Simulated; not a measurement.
# Rb4P6, r2SCAN: a self-consistent calculation at fixed positions

Program: an electronic-structure code (development build), plane waves with its own PAW datasets. The cell is a known structure type with other elements put in, at an estimated volume. It was generated, and needn't be a real material.

## Input

Lengths are in Å, energies in eV and positions fractional. Keys for the starting density, mixing and convergence are left out.

```yaml
crystal:
  lattice:
    - [-4.933559, 0.0, 4.669367]
    - [4.933559, 0.0, 4.669367]
    - [0.0, 7.420623, 4.669367]
  atoms:
    - { symbol: Rb, position: [0.75, 0.25, 0.5] }
    - { symbol: Rb, position: [0.25, 0.75, 0.5] }
    - { symbol: P, position: [0.1246, 0.1246, 0.1424] }
    - { symbol: P, position: [0.267, 0.267, 0.8576] }
    - { symbol: P, position: [0.8754, 0.8754, 0.8576] }
    - { symbol: P, position: [0.733, 0.733, 0.1424] }
    - { symbol: P, position: [0.8565, 0.8565, 0.287] }
    - { symbol: P, position: [0.1435, 0.1435, 0.713] }
    - { symbol: Rb, position: [0.71227, 0.28773, 0.0] }
    - { symbol: Rb, position: [0.28773, 0.71227, 0.0] }
kpoints:
  mp_grid: { grid: [3, 3, 3], shift: [0.5, 0.5, 0.0] }
magnetization:
  spin_polarized: false
scf:
  occupations: { method: gaussian, width: 0.0407 }
  lower_state_search: "off"
hamiltonian:
  pseudopotentials: { kind: paw }
  xc: r2scan
basis:
  ecutwfc: 500
```

## Result

- Free energy: -17672.5068 eV per cell, -1767.2507 eV per atom (its zero depends on the PAW datasets)
- Energy extrapolated to zero smearing: -17672.5068 eV per cell
- Valence electrons: 66
- k-points at the start of the run: 8
- Spin: not polarised

Electrons near each atom are the smooth valence density's integral over a sphere (radii in Å: Rb 1.40, P 1.39). The spheres may overlap, only waves up to 11 Å⁻¹ are summed, and the values aren't ionic charges.

| Atom | Electrons |
|---|---|
| Rb 1 | 7.45 |
| Rb 2 | 7.45 |
| P 3 | 4.80 |
| P 4 | 4.80 |
| P 5 | 4.80 |
| P 6 | 4.80 |
| P 7 | 4.78 |
| P 8 | 4.78 |
| Rb 9 | 7.46 |
| Rb 10 | 7.46 |

Long-wave Fourier components of the smooth valence density, as its integral over the cell times exp(-iG·r), in electrons:

| h k l | d, Å | Re | Im |
|---|---|---|---|
| 0 0 1 | 7.421 | 8.83 | 0.00 |
| 0 1 0 | 6.169 | 6.43 | 0.00 |
| 0 1 1 | 6.169 | 6.43 | 0.00 |
| 1 0 0 | 6.169 | 6.43 | 0.00 |
| 1 0 1 | 6.169 | 6.43 | 0.00 |
| 1 -1 0 | 4.934 | -3.41 | 0.00 |
| 1 1 1 | 4.669 | -3.99 | 0.00 |
| 1 -1 1 | 4.108 | 7.00 | 0.00 |
| 1 -1 -1 | 4.108 | 7.00 | 0.00 |
| 0 1 2 | 3.997 | -7.02 | 0.00 |
| 0 1 -1 | 3.997 | -7.02 | 0.00 |
| 1 0 2 | 3.997 | -7.02 | 0.00 |
| 1 0 -1 | 3.997 | -7.02 | 0.00 |
| 1 1 0 | 3.952 | 14.9 | 0.00 |

This state isn't known to be the ground state.
